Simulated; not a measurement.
# PGa, r2SCAN: a self-consistent calculation at fixed positions

Program: an electronic-structure code (development build), plane waves with its own PAW datasets. The cell is a known structure type with other elements put in, at an estimated volume. It was generated, and needn't be a real material.

## Input

Lengths are in Å, energies in eV and positions fractional. Keys for the starting density, mixing and convergence are left out.

```yaml
crystal:
  lattice:
    - [0.0, 2.652085, 2.652085]
    - [2.652085, 0.0, 2.652085]
    - [2.652085, 2.652085, 0.0]
  atoms:
    - { symbol: P, position: [0.25, 0.25, 0.25] }
    - { symbol: Ga, position: [0.0, 0.0, 0.0] }
kpoints:
  mp_grid: { grid: [6, 6, 6], shift: [0.0, 0.0, 0.0] }
magnetization:
  spin_polarized: false
scf:
  occupations: { method: fermi_dirac }
  lower_state_search: "off"
hamiltonian:
  pseudopotentials: { kind: paw }
  xc: r2scan
basis:
  ecutwfc: 500
```

## Result

- Free energy: -4550.3901 eV per cell, -2275.1950 eV per atom (its zero depends on the PAW datasets)
- Energy extrapolated to zero smearing: -4550.3901 eV per cell
- Valence electrons: 18
- k-points at the start of the run: 16
- Spin: not polarised

Electrons near each atom are the smooth valence density's integral over a sphere (radii in Å: P 1.39, Ga 1.40). The spheres may overlap, only waves up to 11 Å⁻¹ are summed, and the values aren't ionic charges.

| Atom | Electrons |
|---|---|
| P 1 | 4.81 |
| Ga 2 | 12.57 |

Long-wave Fourier components of the smooth valence density, as its integral over the cell times exp(-iG·r), in electrons:

| h k l | d, Å | Re | Im |
|---|---|---|---|
| 0 1 0 | 3.062 | 9.20 | -1.93 |
| 1 0 0 | 3.062 | 9.20 | -1.93 |
| 1 1 1 | 3.062 | 9.20 | 1.93 |
| 0 0 1 | 3.062 | 9.20 | -1.93 |
| 0 1 1 | 2.652 | 7.13 | 0.00 |
| 1 0 1 | 2.652 | 7.13 | 0.00 |
| 1 1 0 | 2.652 | 7.13 | 0.00 |
| 0 1 -1 | 1.875 | 6.72 | 0.00 |
| 1 0 -1 | 1.875 | 6.72 | 0.00 |
| 1 1 2 | 1.875 | 6.72 | 0.00 |
| 1 2 1 | 1.875 | 6.72 | 0.00 |
| 1 -1 0 | 1.875 | 6.72 | 0.00 |
| 2 1 1 | 1.875 | 6.72 | 0.00 |
| 0 2 1 | 1.599 | 5.66 | -0.19 |

This state isn't known to be the ground state.
